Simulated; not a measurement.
# Cs3HF6, a composed functional: a self-consistent calculation at fixed positions

Program: an electronic-structure code (development build), plane waves with its own PAW datasets. The cell is a known structure type with other elements put in, at an estimated volume. It was generated, and needn't be a real material.

## Input

Lengths are in Å, energies in eV and positions fractional. Keys for the starting density, mixing and convergence are left out.

```yaml
crystal:
  lattice:
    - [0.0, 4.558254, 4.558254]
    - [4.558254, 0.0, 4.558254]
    - [4.558254, 4.558254, 0.0]
  atoms:
    - { symbol: Cs, position: [0.25, 0.25, 0.25] }
    - { symbol: Cs, position: [0.75, 0.75, 0.75] }
    - { symbol: Cs, position: [0.0, 0.0, 0.0] }
    - { symbol: H, position: [0.5, 0.5, 0.5] }
    - { symbol: F, position: [0.3076, 0.6924, 0.3076] }
    - { symbol: F, position: [0.3076, 0.6924, 0.6924] }
    - { symbol: F, position: [0.6924, 0.3076, 0.6924] }
    - { symbol: F, position: [0.6924, 0.3076, 0.3076] }
    - { symbol: F, position: [0.3076, 0.3076, 0.6924] }
    - { symbol: F, position: [0.6924, 0.6924, 0.3076] }
kpoints:
  mp_grid: { grid: [2, 2, 2], shift: [0, 0, 0] }
magnetization:
  spin_polarized: false
scf:
  occupations: { method: gaussian, width: 0.0787 }
hamiltonian:
  pseudopotentials: { kind: paw }
  xc:
    exchange: pbe
    correlation: pbe
    exx: { coeff: 0.357, omega: 0.198 }
basis:
  ecutwfc: 420
```

## Result

The hybrid ran on the mesh above. Its free energy and density were then corrected to a 4×4×4 mesh, by adding the change that a PBE run showed between the two meshes.

- Free energy: -21892.5827 eV per cell, -2189.2583 eV per atom (its zero depends on the PAW datasets)
- Valence electrons: 70
- k-points at the start of the run: 3
- Spin: not polarised

Electrons near each atom are the smooth valence density's integral over a sphere (radii in Å: Cs 1.40, H 0.66, F 0.96). The spheres may overlap, only waves up to 11 Å⁻¹ are summed, and the values aren't ionic charges.

| Atom | Electrons |
|---|---|
| Cs 1 | 6.69 |
| Cs 2 | 6.69 |
| Cs 3 | 6.65 |
| H 4 | 0.28 |
| F 5 | 6.59 |
| F 6 | 6.59 |
| F 7 | 6.59 |
| F 8 | 6.59 |
| F 9 | 6.59 |
| F 10 | 6.59 |

Long-wave Fourier components of the smooth valence density, as its integral over the cell times exp(-iG·r), in electrons:

| h k l | d, Å | Re | Im |
|---|---|---|---|
| 0 0 1 | 5.263 | -8.68 | 0.00 |
| 0 1 0 | 5.263 | -8.68 | 0.00 |
| 1 0 0 | 5.263 | -8.68 | 0.00 |
| 1 1 1 | 5.263 | -8.68 | 0.00 |
| 0 1 1 | 4.558 | 11.2 | 0.00 |
| 1 0 1 | 4.558 | 11.2 | 0.00 |
| 1 1 0 | 4.558 | 11.2 | 0.00 |
| 0 1 -1 | 3.223 | 4.85 | 0.00 |
| 1 0 -1 | 3.223 | 4.85 | 0.00 |
| 1 1 2 | 3.223 | 4.85 | 0.00 |
| 1 2 1 | 3.223 | 4.85 | 0.00 |
| 1 -1 0 | 3.223 | 4.85 | 0.00 |
| 2 1 1 | 3.223 | 4.85 | 0.00 |
| 0 1 2 | 2.749 | 4.11 | 0.00 |

This state isn't known to be the ground state.
